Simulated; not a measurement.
# S7KP2InZr, a composed functional: a self-consistent calculation at fixed positions

Program: an electronic-structure code (development build), plane waves with its own PAW datasets. The cell is a crystal's, with a point defect. It was generated, and needn't be a real material.

## Input

Lengths are in Å, energies in eV and positions fractional. Keys for the starting density, mixing and convergence are left out.

```yaml
crystal:
  lattice:
    - [4.585267, 5.219735, 0.040055]
    - [4.753793, -5.36767, 0.090604]
    - [0.950249, 0.015109, -6.333492]
  atoms:
    - { symbol: S, position: [0.712311, 0.621402, 0.297699] }
    - { symbol: S, position: [0.366547, 0.29592, 0.703579] }
    - { symbol: S, position: [0.894419, 0.514058, 0.821623] }
    - { symbol: S, position: [0.48786, 0.105439, 0.172341] }
    - { symbol: K, position: [0.918061, 0.091103, 0.492657] }
    - { symbol: P, position: [0.963857, 0.638948, 0.090977] }
    - { symbol: P, position: [0.350539, 0.04271, 0.926723] }
    - { symbol: In, position: [0.502155, 0.4974, 0.994604] }
    - { symbol: S, position: [0.039196, 0.962747, 0.002443] }
    - { symbol: S, position: [0.180465, 0.533799, 0.26088] }
    - { symbol: S, position: [0.481693, 0.826046, 0.743231] }
    - { symbol: Zr, position: [0.2973, 0.816682, 0.383613] }
kpoints:
  mp_grid: { grid: [3, 3, 3], shift: [0.0, 0.5, 0.5] }
magnetization:
  spin_polarized: false
scf:
  occupations: { method: fermi_dirac }
  lower_state_search: "off"
hamiltonian:
  pseudopotentials: { kind: paw }
  xc: { exchange: { rpw86: 0.22, b88: 0.78 }, correlation: lyp }
basis:
  ecutwfc: 420
```

## Result

- Free energy: -19258.9036 eV per cell, -1604.9086 eV per atom (its zero depends on the PAW datasets)
- Energy extrapolated to zero smearing: -19258.7778 eV per cell
- Valence electrons: 86
- k-points at the start of the run: 14
- Spin: not polarised

Electrons near each atom are the smooth valence density's integral over a sphere (radii in Å: S 1.32, K 1.40, P 1.39, In 1.40, Zr 1.40). The spheres may overlap, only waves up to 11 Å⁻¹ are summed, and the values aren't ionic charges.

| Atom | Electrons |
|---|---|
| S 1 | 5.38 |
| S 2 | 5.28 |
| S 3 | 5.35 |
| S 4 | 5.60 |
| K 5 | 7.79 |
| P 6 | 5.16 |
| P 7 | 5.20 |
| In 8 | 11.41 |
| S 9 | 5.36 |
| S 10 | 5.59 |
| S 11 | 5.31 |
| Zr 12 | 10.07 |

Long-wave Fourier components of the smooth valence density, as its integral over the cell times exp(-iG·r), in electrons:

| h k l | d, Å | Re | Im |
|---|---|---|---|
| 0 1 0 | 7.081 | -3.59 | 9.72 |
| 1 0 0 | 6.855 | -9.83 | -10.5 |
| 0 0 1 | 6.346 | 9.03 | -6.76 |
| 1 -1 0 | 5.292 | 2.00 | -6.84 |
| 0 1 1 | 4.972 | -3.77 | -0.56 |
| 1 0 1 | 4.923 | -11.2 | -1.33 |
| 1 1 0 | 4.626 | 8.20 | -5.91 |
| 0 1 -1 | 4.513 | -19.5 | -1.54 |
| 1 0 -1 | 4.429 | -5.33 | 3.49 |
| 1 -1 1 | 4.082 | 8.33 | -6.84 |
| 1 -1 -1 | 4.046 | 10.4 | -18.5 |
| 1 1 1 | 4.003 | 0.17 | -0.52 |
| 0 2 0 | 3.541 | 13.3 | -5.58 |
| 1 1 -1 | 3.519 | -4.46 | 7.57 |

This state isn't known to be the ground state.
